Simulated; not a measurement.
# Ca4Mg8Sb8, PBE: a self-consistent calculation at fixed positions

Program: an electronic-structure code (development build), plane waves with its own PAW datasets. The cell is disordered. It was generated, and needn't be a real material.

## Input

Lengths are in Å, energies in eV and positions fractional. Keys for the starting density, mixing and convergence are left out.

```yaml
crystal:
  lattice:
    - [8.643701, 0.266934, -1.115974]
    - [0.772249, 7.985358, -1.740043]
    - [0.506669, -0.354392, 8.44893]
  atoms:
    - { symbol: Ca, position: [0.71485, 0.548476, 0.310218] }
    - { symbol: Ca, position: [0.385652, 0.58605, 0.893272] }
    - { symbol: Ca, position: [0.069752, 0.675123, 0.449559] }
    - { symbol: Ca, position: [0.406888, 0.848934, 0.468709] }
    - { symbol: Mg, position: [0.073256, 0.350594, 0.965592] }
    - { symbol: Mg, position: [0.726001, 0.370029, 0.922788] }
    - { symbol: Mg, position: [0.359904, 0.143923, 0.803875] }
    - { symbol: Mg, position: [0.025168, 0.728057, 0.085448] }
    - { symbol: Mg, position: [0.039719, 0.039893, 0.35827] }
    - { symbol: Mg, position: [0.015572, 0.036901, 0.711636] }
    - { symbol: Mg, position: [0.87159, 0.663717, 0.752947] }
    - { symbol: Mg, position: [0.801406, 0.005654, 0.986071] }
    - { symbol: Sb, position: [0.824459, 0.315357, 0.565643] }
    - { symbol: Sb, position: [0.217171, 0.293477, 0.28062] }
    - { symbol: Sb, position: [0.701576, 0.960114, 0.302457] }
    - { symbol: Sb, position: [0.480256, 0.367059, 0.519] }
    - { symbol: Sb, position: [0.198998, 0.984152, 0.01258] }
    - { symbol: Sb, position: [0.671784, 0.057874, 0.66329] }
    - { symbol: Sb, position: [0.153735, 0.37478, 0.634372] }
    - { symbol: Sb, position: [0.523757, 0.244403, 0.129191] }
kpoints:
  mp_grid: { grid: [2, 3, 3], shift: [0.0, 0.5, 0.0] }
magnetization:
  spin_polarized: false
scf:
  occupations: { method: fermi_dirac }
  lower_state_search: "off"
hamiltonian:
  pseudopotentials: { kind: paw }
  xc: pbe
basis:
  ecutwfc: 420
```

## Result

- Free energy: -74534.0219 eV per cell, -3726.7011 eV per atom (its zero depends on the PAW datasets)
- Energy extrapolated to zero smearing: -74533.8509 eV per cell
- Valence electrons: 240
- k-points at the start of the run: 10
- Spin: not polarised

Electrons near each atom are the smooth valence density's integral over a sphere (radii in Å: Ca 1.40, Mg 1.40, Sb 1.40). The spheres may overlap, only waves up to 11 Å⁻¹ are summed, and the values aren't ionic charges.

| Atom | Electrons |
|---|---|
| Ca 1 | 8.40 |
| Ca 2 | 8.35 |
| Ca 3 | 8.47 |
| Ca 4 | 8.37 |
| Mg 5 | 8.89 |
| Mg 6 | 8.90 |
| Mg 7 | 8.90 |
| Mg 8 | 8.89 |
| Mg 9 | 8.90 |
| Mg 10 | 8.91 |
| Mg 11 | 8.83 |
| Mg 12 | 8.87 |
| Sb 13 | 13.16 |
| Sb 14 | 13.14 |
| Sb 15 | 13.06 |
| Sb 16 | 13.07 |
| Sb 17 | 13.11 |
| Sb 18 | 13.15 |
| Sb 19 | 13.17 |
| Sb 20 | 13.09 |

Long-wave Fourier components of the smooth valence density, as the integral over the cell of the density times exp(-iG·r), in electrons:

| h k l | d, Å | Re | Im |
|---|---|---|---|
| 1 0 0 | 8.616 | 13.4 | 2.98 |
| 0 0 1 | 8.205 | -10.1 | 6.66 |
| 0 1 0 | 7.880 | 12.4 | -46.2 |
| 0 1 -1 | 6.516 | 0.78 | 12.2 |
| 1 1 0 | 6.260 | -3.42 | 25.3 |
| 1 0 -1 | 6.045 | 7.89 | -16.6 |
| 1 0 1 | 5.843 | 1.60 | -1.57 |
| 1 1 -1 | 5.589 | -2.16 | -4.10 |
| 1 -1 0 | 5.453 | 7.97 | -8.76 |
| 0 1 1 | 5.106 | 19.3 | -0.93 |
| 1 -1 1 | 4.877 | -2.80 | -32.3 |
| 1 1 1 | 4.530 | 9.62 | 2.37 |
| 2 0 0 | 4.308 | -10.4 | -20.2 |
| 1 -1 -1 | 4.267 | 11.2 | -6.30 |

This state isn't known to be the ground state.
